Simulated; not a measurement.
# N4Be4Ca2, a composed functional: a self-consistent calculation at fixed positions

Program: an electronic-structure code (development build), plane waves with its own PAW datasets. The cell is strained, with displaced atoms. It was generated, and needn't be a real material.

## Input

Lengths are in Å, energies in eV and positions fractional. Keys for the starting density, mixing and convergence are left out.

```yaml
crystal:
  lattice:
    - [-2.777879, 2.815081, 3.43129]
    - [2.782654, -2.821136, 3.440044]
    - [2.745221, 2.788478, -3.436185]
  atoms:
    - { symbol: "N", position: [0.328213, 0.805179, 0.139424] }
    - { symbol: "N", position: [0.835717, 0.62642, 0.468755] }
    - { symbol: "N", position: [0.645786, 0.17452, 0.863545] }
    - { symbol: "N", position: [0.163936, 0.346643, 0.484535] }
    - { symbol: Be, position: [0.890976, 0.359347, 0.26155] }
    - { symbol: Be, position: [0.387347, 0.13874, 0.513672] }
    - { symbol: Be, position: [0.159458, 0.605675, 0.743346] }
    - { symbol: Be, position: [0.627698, 0.905537, 0.517747] }
    - { symbol: Ca, position: [0.250029, 0.253468, 0.015638] }
    - { symbol: Ca, position: [0.757906, 0.751259, 0.989282] }
kpoints:
  mp_grid: { grid: [4, 4, 5], shift: [0.0, 0.0, 0.0] }
magnetization:
  spin_polarized: false
scf:
  occupations: { method: fermi_dirac }
  lower_state_search: "off"
hamiltonian:
  pseudopotentials: { kind: paw }
  xc:
    exchange: { pbe: { weight: 1.0, kappa: 0.649, mu: 0.2171 } }
    correlation: lda
basis:
  ecutwfc: 420
```

## Result

- Free energy: -5621.4994 eV per cell, -562.1499 eV per atom (its zero depends on the PAW datasets)
- Energy extrapolated to zero smearing: -5621.4994 eV per cell
- Valence electrons: 48
- k-points at the start of the run: 42
- Spin: not polarised

Electrons near each atom are the smooth valence density's integral over a sphere (radii in Å: N 1.02, Be 1.31, Ca 1.40). The spheres may overlap, only waves up to 11 Å⁻¹ are summed, and the values aren't ionic charges.

| Atom | Electrons |
|---|---|
| N 1 | 5.07 |
| N 2 | 5.03 |
| N 3 | 5.12 |
| N 4 | 5.31 |
| Be 5 | 5.23 |
| Be 6 | 3.34 |
| Be 7 | 4.59 |
| Be 8 | 3.16 |
| Ca 9 | 8.56 |
| Ca 10 | 8.54 |

Long-wave Fourier components of the smooth valence density, as the integral over the cell of the density times exp(-iG·r), in electrons:

| h k l | d, Å | Re | Im |
|---|---|---|---|
| 0 1 -1 | 4.346 | 2.58 | -0.40 |
| 1 0 0 | 4.339 | 0.01 | -0.55 |
| 0 1 0 | 4.310 | -2.22 | -0.58 |
| 1 0 -1 | 4.304 | -0.89 | 1.23 |
| 1 -1 0 | 3.958 | 6.21 | -0.08 |
| 0 0 1 | 3.912 | 8.78 | -1.35 |
| 1 1 -1 | 3.436 | 6.36 | 0.86 |
| 1 -1 1 | 2.802 | 4.66 | -0.51 |
| 1 -1 -1 | 2.764 | 3.69 | 0.31 |
| 0 2 -1 | 2.598 | -15.5 | -0.94 |
| 2 0 -1 | 2.592 | -13.9 | -0.76 |
| 1 1 -2 | 2.582 | -12.2 | 2.08 |
| 1 1 0 | 2.581 | -13.4 | 0.50 |
| 1 -2 1 | 2.360 | 8.36 | -0.17 |

This state isn't known to be the ground state.
